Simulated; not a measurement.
# MoSe2, PBE with spin-orbit coupling: a self-consistent calculation at fixed positions

Program: an electronic-structure code (development build), plane waves with its own PAW datasets. The cell is a known structure type with other elements put in, at an estimated volume. It was generated, and needn't be a real material.

## Input

Lengths are in Å, energies in eV and positions fractional. Keys for the starting density, mixing and convergence are left out.

```yaml
crystal:
  lattice:
    - [3.11476764, 1.80582344, 0.0]
    - [3.11476764, -1.80582344, 0.0]
    - [1.14868148, 0.0, -12.40600196]
  atoms:
    - { symbol: Mo, position: [0.0, 0.0, 0.0], spin: 2, spin_axis: [0.0922, 0.0, -0.99574] }
    - { symbol: Se, position: [0.6888, 0.6888, 0.8779] }
    - { symbol: Se, position: [0.3112, 0.3112, 0.1221] }
kpoints:
  mp_grid: { grid: [6, 6, 2], shift: [0.5, 0.5, 0.5] }
magnetization:
  noncollinear: true
  spin_orbit: true
scf:
  occupations: { method: fermi_dirac }
hamiltonian:
  pseudopotentials: { kind: paw_fr }
  xc: pbe
basis:
  ecutwfc: 420
```

## Result

- Free energy: -15896.6637 eV per cell, -5298.8879 eV per atom (its zero depends on the PAW datasets)
- Energy extrapolated to zero smearing: -15896.6327 eV per cell
- Valence electrons: 46
- k-points at the start of the run: 21
- Spin: spinor wavefunctions, with every site's spin moment under 0.01 μB

Electrons near each atom are the smooth valence density's integral over a sphere (radii in Å: Mo 1.40, Se 1.40). The spheres may overlap, only waves up to 11 Å⁻¹ are summed, and the values aren't ionic charges.

| Atom | Electrons |
|---|---|
| Mo 1 | 12.59 |
| Se 2 | 15.07 |
| Se 3 | 15.07 |

Long-wave Fourier components of the smooth valence density, as its integral over the cell times exp(-iG·r), in electrons:

| h k l | d, Å | Re | Im |
|---|---|---|---|
| 0 0 1 | 12.406 | 35.8 | 0.00 |
| 0 0 2 | 6.203 | 12.9 | 0.00 |
| 0 0 3 | 4.135 | -7.16 | 0.00 |
| 0 1 0 | 3.121 | -0.35 | 0.00 |
| 1 0 0 | 3.121 | -0.35 | 0.00 |
| 1 1 0 | 3.102 | -8.01 | 0.00 |
| 0 0 4 | 3.102 | -14.3 | 0.00 |
| 1 1 1 | 3.076 | 7.13 | 0.00 |
| 0 1 1 | 3.061 | -12.3 | 0.00 |
| 1 0 1 | 3.061 | -12.3 | 0.00 |
| 0 1 -1 | 2.994 | 15.8 | 0.00 |
| 1 0 -1 | 2.994 | 15.8 | 0.00 |
| 1 1 -1 | 2.946 | -14.0 | 0.00 |
| 1 1 2 | 2.882 | 21.5 | 0.00 |

This state isn't known to be the ground state.
